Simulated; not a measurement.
# Cu2Na2Te2, a composed functional: a self-consistent calculation at fixed positions

Program: an electronic-structure code (development build), plane waves with its own PAW datasets. The cell is strained, with displaced atoms. It was generated, and needn't be a real material.

## Input

Lengths are in Å, energies in eV and positions fractional. Keys for the starting density, mixing and convergence are left out.

```yaml
crystal:
  lattice:
    - [4.249206, 0.173018, 0.081589]
    - [0.173018, 4.426595, -0.084202]
    - [0.132442, -0.136683, 7.385415]
  atoms:
    - { symbol: Cu, position: [0.762652, 0.25277, 0.449272] }
    - { symbol: Cu, position: [0.250996, 0.710533, 0.511071] }
    - { symbol: Na, position: [0.225009, 0.23604, 0.156633] }
    - { symbol: Na, position: [0.773209, 0.727177, 0.848518] }
    - { symbol: Te, position: [0.291059, 0.242083, 0.704624] }
    - { symbol: Te, position: [0.734432, 0.719555, 0.273374] }
kpoints:
  mp_grid: { grid: [3, 2, 1], shift: [0, 0, 0] }
magnetization:
  spin_polarized: false
scf:
  occupations: { method: fermi_dirac }
hamiltonian:
  pseudopotentials: { kind: paw }
  xc:
    exchange: pbe
    correlation: pbe
    exx: { coeff: 0.48, omega: 0.102 }
basis:
  ecutwfc: 420
```

## Result

The hybrid ran on the mesh above. Its free energy and density were then corrected to a 4×4×3 mesh, by adding the change that a PBE run showed between the two meshes.

- Free energy: -30202.0338 eV per cell, -5033.6723 eV per atom (its zero depends on the PAW datasets)
- Valence electrons: 88
- k-points at the start of the run: 4
- Spin: not polarised

Electrons near each atom are the smooth valence density's integral over a sphere (radii in Å: Cu 1.40, Na 1.40, Te 1.40). The spheres may overlap, only waves up to 11 Å⁻¹ are summed, and the values aren't ionic charges.

| Atom | Electrons |
|---|---|
| Cu 1 | 18.51 |
| Cu 2 | 18.47 |
| Na 3 | 8.25 |
| Na 4 | 8.25 |
| Te 5 | 14.25 |
| Te 6 | 14.31 |

Long-wave Fourier components of the smooth valence density, as the integral over the cell of the density times exp(-iG·r), in electrons:

| h k l | d, Å | Re | Im |
|---|---|---|---|
| 0 0 1 | 7.377 | -32.0 | -4.96 |
| 0 1 0 | 4.413 | -6.58 | -0.77 |
| 1 0 0 | 4.237 | -0.77 | 0.30 |
| 0 1 -1 | 3.856 | 0.06 | 0.32 |
| 1 0 1 | 3.738 | 16.8 | 0.28 |
| 0 1 1 | 3.723 | 7.76 | 2.51 |
| 0 0 2 | 3.689 | 3.28 | 4.63 |
| 1 0 -1 | 3.613 | -14.2 | 4.50 |
| 1 1 0 | 3.188 | -3.04 | -0.27 |
| 1 -1 0 | 2.940 | 2.22 | -0.51 |
| 1 1 1 | 2.927 | -37.8 | -6.66 |
| 1 1 -1 | 2.925 | -24.9 | 0.35 |
| 0 1 -2 | 2.887 | 6.60 | 3.61 |
| 1 0 2 | 2.838 | -26.8 | -1.96 |

This state isn't known to be the ground state.
